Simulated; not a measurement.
# Sb2Be2Na2, PBE: a self-consistent calculation at fixed positions

Program: an electronic-structure code (development build), plane waves with its own PAW datasets. The cell matches entry 7221254 of the Crystallography Open Database, at 1.042 times its volume per atom.

## Input

Lengths are in Å, energies in eV and positions fractional. Keys for the starting density, mixing and convergence are left out.

```yaml
crystal:
  lattice:
    - [4.201526, 0.0, 0.0]
    - [-2.100763, 3.638629, 0.0]
    - [0.0, 0.0, 9.449378]
  atoms:
    - { symbol: Sb, position: [0.3333, 0.6667, 0.25] }
    - { symbol: Sb, position: [0.6666, 0.3333, 0.75] }
    - { symbol: Be, position: [0.3333, 0.6667, 0.75] }
    - { symbol: Be, position: [0.6666, 0.3333, 0.25] }
    - { symbol: Na, position: [0.0, 0.0, 0.0] }
    - { symbol: Na, position: [0.0, 0.0, 0.5] }
kpoints:
  mp_grid: { grid: [5, 5, 2], shift: [0.0, 0.0, 0.5] }
magnetization:
  spin_polarized: false
scf:
  occupations: { method: cold, width: 0.0223 }
  lower_state_search: "off"
hamiltonian:
  pseudopotentials: { kind: paw }
  xc: pbe
basis:
  ecutwfc: 420
```

## Result

- Free energy: -16128.3781 eV per cell, -2688.0630 eV per atom (its zero depends on the PAW datasets)
- Energy extrapolated to zero smearing: -16128.3781 eV per cell
- Valence electrons: 52
- k-points at the start of the run: 9
- Spin: not polarised

Electrons near each atom are the smooth valence density's integral over a sphere (radii in Å: Sb 1.40, Be 1.31, Na 1.40). The spheres may overlap, only waves up to 11 Å⁻¹ are summed, and the values aren't ionic charges.

| Atom | Electrons |
|---|---|
| Sb 1 | 13.28 |
| Sb 2 | 13.28 |
| Be 3 | 1.78 |
| Be 4 | 1.78 |
| Na 5 | 8.20 |
| Na 6 | 8.20 |

Long-wave Fourier components of the smooth valence density, as its integral over the cell times exp(-iG·r), in electrons:

| h k l | d, Å | Re | Im |
|---|---|---|---|
| 0 0 2 | 4.725 | -10.9 | 0.00 |
| 0 1 0 | 3.639 | 3.09 | 0.00 |
| 1 0 0 | 3.639 | 3.08 | 0.00 |
| 1 -1 0 | 3.639 | 3.08 | 0.00 |
| 0 1 1 | 3.396 | 15.8 | 0.00 |
| 0 1 -1 | 3.396 | -15.8 | 0.00 |
| 1 0 1 | 3.396 | -15.8 | 0.00 |
| 1 0 -1 | 3.396 | 15.8 | 0.00 |
| 1 -1 1 | 3.396 | 15.8 | 0.00 |
| 1 -1 -1 | 3.396 | -15.8 | 0.00 |
| 0 1 2 | 2.883 | 22.1 | 0.00 |
| 0 1 -2 | 2.883 | 22.1 | 0.00 |
| 1 0 2 | 2.883 | 22.1 | 0.00 |
| 1 0 -2 | 2.883 | 22.1 | 0.00 |

This state isn't known to be the ground state.
